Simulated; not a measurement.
# ErGaFSi, LDA +U: a self-consistent calculation at fixed positions

Program: an electronic-structure code (development build), plane waves with its own PAW datasets. The cell is a known structure type with other elements put in, at an estimated volume. It was generated, and needn't be a real material.

## Input

Lengths are in Å, energies in eV and positions fractional. Keys for the starting density, mixing and convergence are left out.

```yaml
crystal:
  lattice:
    - [2.06047, 3.568838, 0.0]
    - [-2.06047, 3.568838, 0.0]
    - [0.0, 0.0, 4.922281]
  atoms:
    - { symbol: Er, position: [0.0, 0.0, 0.0] }
    - { symbol: Ga, position: [0.6667, 0.6666, 0.5494] }
    - { symbol: F, position: [0.6667, 0.6666, 0.9031] }
    - { symbol: Si, position: [0.3333, 0.3334, 0.4444] }
kpoints:
  mp_grid: { grid: [5, 5, 4], shift: [0.0, 0.0, 0.5] }
magnetization:
  spin_polarized: false
scf:
  occupations: { method: fermi_dirac }
hamiltonian:
  pseudopotentials: { kind: paw }
  xc: lda
  hubbard:
    projectors: all-electron-ortho-atomic
    sites: [{ species: Er, l: f, u_eff: 6.13 }]
basis:
  ecutwfc: 420
```

## Result

- Free energy: -16971.5969 eV per cell, -4242.8992 eV per atom (its zero depends on the PAW datasets)
- Energy extrapolated to zero smearing: -16971.5896 eV per cell
- Valence electrons: 46
- k-points at the start of the run: 30
- Spin: not polarised

Electrons near each atom are the smooth valence density's integral over a sphere (radii in Å: Er 1.40, Ga 1.40, F 0.96, Si 1.40). The spheres may overlap, only waves up to 11 Å⁻¹ are summed, and the values aren't ionic charges.

| Atom | Electrons |
|---|---|
| Er 1 | 20.08 |
| Ga 2 | 12.88 |
| F 3 | 6.81 |
| Si 4 | 3.42 |

Eigenvalues of the Hubbard occupation matrices (for one spin):

- Er 1 4f: 0.00 0.99 0.99 0.99 0.99 0.99 1.00

Long-wave Fourier components of the smooth valence density, as its integral over the cell times exp(-iG·r), in electrons:

| h k l | d, Å | Re | Im |
|---|---|---|---|
| 0 0 1 | 4.922 | 10.6 | 6.07 |
| 0 1 0 | 3.569 | 7.41 | 12.1 |
| 1 0 0 | 3.569 | 7.42 | 12.1 |
| 1 1 0 | 3.569 | 7.42 | -12.1 |
| 0 1 1 | 2.889 | 11.6 | -5.45 |
| 0 1 -1 | 2.889 | 22.1 | -0.12 |
| 1 0 1 | 2.889 | 11.6 | -5.45 |
| 1 0 -1 | 2.889 | 22.1 | -0.12 |
| 1 1 1 | 2.889 | 22.1 | 0.12 |
| 1 1 -1 | 2.889 | 11.6 | 5.45 |
| 0 0 2 | 2.461 | 21.4 | 0.08 |
| 1 -1 0 | 2.061 | 21.9 | -0.01 |
| 1 2 0 | 2.061 | 21.9 | 0.01 |
| 2 1 0 | 2.061 | 21.9 | 0.00 |

This state isn't known to be the ground state.
